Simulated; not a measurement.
# S8Zn2In4, a composed functional: a self-consistent calculation at fixed positions

Program: an electronic-structure code (development build), plane waves with its own PAW datasets. The cell is a known structure type with other elements put in, at an estimated volume, with no exact symmetry. It was generated, and needn't be a real material.

## Input

Lengths are in Å, energies in eV and positions fractional. Keys for the starting density, mixing and convergence are left out.

```yaml
crystal:
  lattice:
    - [-0.09276714, 5.24852721, 5.16598951]
    - [5.16933246, -0.03860969, 5.11183207]
    - [5.23526171, 5.26029901, -0.10453795]
  atoms:
    - { symbol: S, position: [0.393635, 0.36283, 0.391753] }
    - { symbol: S, position: [0.413767, 0.855447, 0.873315] }
    - { symbol: S, position: [0.38048, 0.397824, 0.833394] }
    - { symbol: S, position: [0.870551, 0.389716, 0.851347] }
    - { symbol: S, position: [0.834843, 0.394975, 0.381406] }
    - { symbol: S, position: [0.858118, 0.875971, 0.864591] }
    - { symbol: S, position: [0.346889, 0.826254, 0.415162] }
    - { symbol: S, position: [0.872013, 0.85476, 0.419302] }
    - { symbol: Zn, position: [0.497321, 0.520992, 0.449402] }
    - { symbol: Zn, position: [0.762366, 0.72457, 0.745684] }
    - { symbol: In, position: [0.11771, 0.135846, 0.106266] }
    - { symbol: In, position: [0.643283, 0.118851, 0.083375] }
    - { symbol: In, position: [0.062492, 0.141198, 0.651732] }
    - { symbol: In, position: [0.151595, 0.576676, 0.133962] }
kpoints:
  mp_grid: { grid: [3, 3, 3], shift: [0.5, 0.0, 0.0] }
magnetization:
  spin_polarized: false
scf:
  occupations: { method: cold, width: 0.0101 }
  lower_state_search: "off"
hamiltonian:
  pseudopotentials: { kind: paw }
  xc: { exchange: pbe, correlation: pbe }
basis:
  ecutwfc: 420
```

## Result

- Free energy: -36246.7552 eV per cell, -2589.0539 eV per atom (its zero depends on the PAW datasets)
- Energy extrapolated to zero smearing: -36246.7552 eV per cell
- Valence electrons: 124
- k-points at the start of the run: 14
- Spin: not polarised

Electrons near each atom are the smooth valence density's integral over a sphere (radii in Å: S 1.32, Zn 1.40, In 1.40). The spheres may overlap, only waves up to 11 Å⁻¹ are summed, and the values aren't ionic charges.

| Atom | Electrons |
|---|---|
| S 1 | 5.58 |
| S 2 | 5.36 |
| S 3 | 5.33 |
| S 4 | 5.67 |
| S 5 | 5.47 |
| S 6 | 5.49 |
| S 7 | 5.60 |
| S 8 | 5.47 |
| Zn 9 | 12.76 |
| Zn 10 | 12.46 |
| In 11 | 11.27 |
| In 12 | 11.35 |
| In 13 | 11.45 |
| In 14 | 11.30 |

Long-wave Fourier components of the smooth valence density, as its integral over the cell times exp(-iG·r), in electrons:

| h k l | d, Å | Re | Im |
|---|---|---|---|
| 0 0 1 | 6.118 | 4.56 | -0.14 |
| 1 0 0 | 6.100 | 5.66 | 0.66 |
| 0 1 0 | 6.015 | -2.75 | -4.20 |
| 1 1 1 | 5.956 | 0.81 | 1.62 |
| 1 0 1 | 5.274 | -5.52 | 4.11 |
| 0 1 1 | 5.247 | 4.19 | -0.27 |
| 1 1 0 | 5.189 | 3.84 | -1.23 |
| 1 0 -1 | 3.747 | 20.1 | -5.83 |
| 1 -1 0 | 3.729 | 18.3 | 9.52 |
| 0 1 -1 | 3.717 | 18.6 | -10.8 |
| 1 1 2 | 3.710 | 16.9 | 9.33 |
| 2 1 1 | 3.681 | 17.3 | 5.63 |
| 1 2 1 | 3.635 | 18.7 | -0.64 |
| 1 -1 -1 | 3.191 | -19.3 | -13.3 |

This state isn't known to be the ground state.
